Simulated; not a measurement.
# Mn2V4O7, PBE: a self-consistent calculation at fixed positions

Program: an electronic-structure code (development build), plane waves with its own PAW datasets. The cell is a crystal's, with a point defect. It was generated, and needn't be a real material.

## Input

Lengths are in Å, energies in eV and positions fractional. Keys for the starting density, mixing and convergence are left out.

```yaml
crystal:
  lattice:
    - [0.133722, 4.192178, 4.403601]
    - [4.328218, -0.094373, 4.631696]
    - [4.212824, 4.304879, 0.021021]
  atoms:
    - { symbol: Mn, position: [0.004109, 0.002987, 0.995584], spin: 4.5 }
    - { symbol: Mn, position: [0.243996, 0.260991, 0.249133], spin: 4.5 }
    - { symbol: V, position: [0.645003, 0.628073, 0.607497], spin: 2.0 }
    - { symbol: V, position: [0.132288, 0.638676, 0.602957], spin: 2.0 }
    - { symbol: V, position: [0.630498, 0.616234, 0.130402], spin: 2.0 }
    - { symbol: V, position: [0.619282, 0.124872, 0.635475], spin: 2.0 }
    - { symbol: O, position: [0.389818, 0.39214, 0.379908], spin: 0.0 }
    - { symbol: O, position: [0.403657, 0.863255, 0.864456], spin: 0.0 }
    - { symbol: O, position: [0.866476, 0.415217, 0.853605], spin: 0.0 }
    - { symbol: O, position: [0.841041, 0.387917, 0.385442], spin: 0.0 }
    - { symbol: O, position: [0.873412, 0.863615, 0.865949], spin: 0.0 }
    - { symbol: O, position: [0.391446, 0.83606, 0.387214], spin: 0.0 }
    - { symbol: O, position: [0.8647, 0.864458, 0.409679], spin: 0.0 }
kpoints:
  mp_grid: { grid: [4, 4, 4], shift: [0.5, 0.5, 0.5] }
magnetization:
  spin_polarized: true
scf:
  occupations: { method: fermi_dirac }
hamiltonian:
  pseudopotentials: { kind: paw }
  xc: pbe
basis:
  ecutwfc: 420
```

## Result

- Free energy: -23424.6558 eV per cell, -1801.8966 eV per atom (its zero depends on the PAW datasets)
- Energy extrapolated to zero smearing: -23424.5038 eV per cell
- Valence electrons: 124
- k-points at the start of the run: 32
- Spin: collinear
- Total spin moment of the cell: about 1.6 μB

Electrons near each atom are the smooth valence density's integral over a sphere (radii in Å: Mn 1.40, V 1.40, O 0.95). The spheres may overlap, only waves up to 11 Å⁻¹ are summed, and the values aren't ionic charges. The spin moments are the program's own, from other spheres that don't overlap.

| Atom | Electrons | Spin moment, μB |
|---|---|---|
| Mn 1 | 14.43 | 3.64 |
| Mn 2 | 14.16 | 3.66 |
| V 3 | 12.55 | -1.34 |
| V 4 | 12.52 | -1.34 |
| V 5 | 12.55 | -1.43 |
| V 6 | 12.20 | -1.63 |
| O 7 | 5.71 | 0.03 |
| O 8 | 5.71 | 0.05 |
| O 9 | 5.69 | 0.04 |
| O 10 | 5.75 | 0.04 |
| O 11 | 5.68 | 0.04 |
| O 12 | 5.70 | 0.03 |
| O 13 | 5.72 | 0.03 |

Long-wave Fourier components of the smooth valence density, as its integral over the cell times exp(-iG·r), in electrons:

| h k l | d, Å | Re | Im |
|---|---|---|---|
| 0 1 0 | 5.161 | -2.49 | 9.87 |
| 1 1 1 | 5.023 | -1.01 | -9.00 |
| 0 0 1 | 4.986 | -9.98 | -0.20 |
| 1 0 0 | 4.821 | -0.20 | 9.01 |
| 1 1 0 | 4.498 | -0.50 | -5.30 |
| 1 0 1 | 4.292 | -1.01 | 4.48 |
| 0 1 1 | 4.199 | 1.50 | 6.02 |
| 0 1 -1 | 3.181 | 26.4 | -6.99 |
| 1 2 1 | 3.161 | 17.4 | -0.39 |
| 2 1 1 | 3.034 | 17.0 | 1.20 |
| 1 1 2 | 3.011 | 25.5 | 2.11 |
| 1 -1 0 | 2.992 | 16.9 | -1.42 |
| 1 0 -1 | 2.985 | 25.3 | -2.13 |
| 1 2 0 | 2.764 | 18.2 | 24.3 |

This state isn't known to be the ground state.
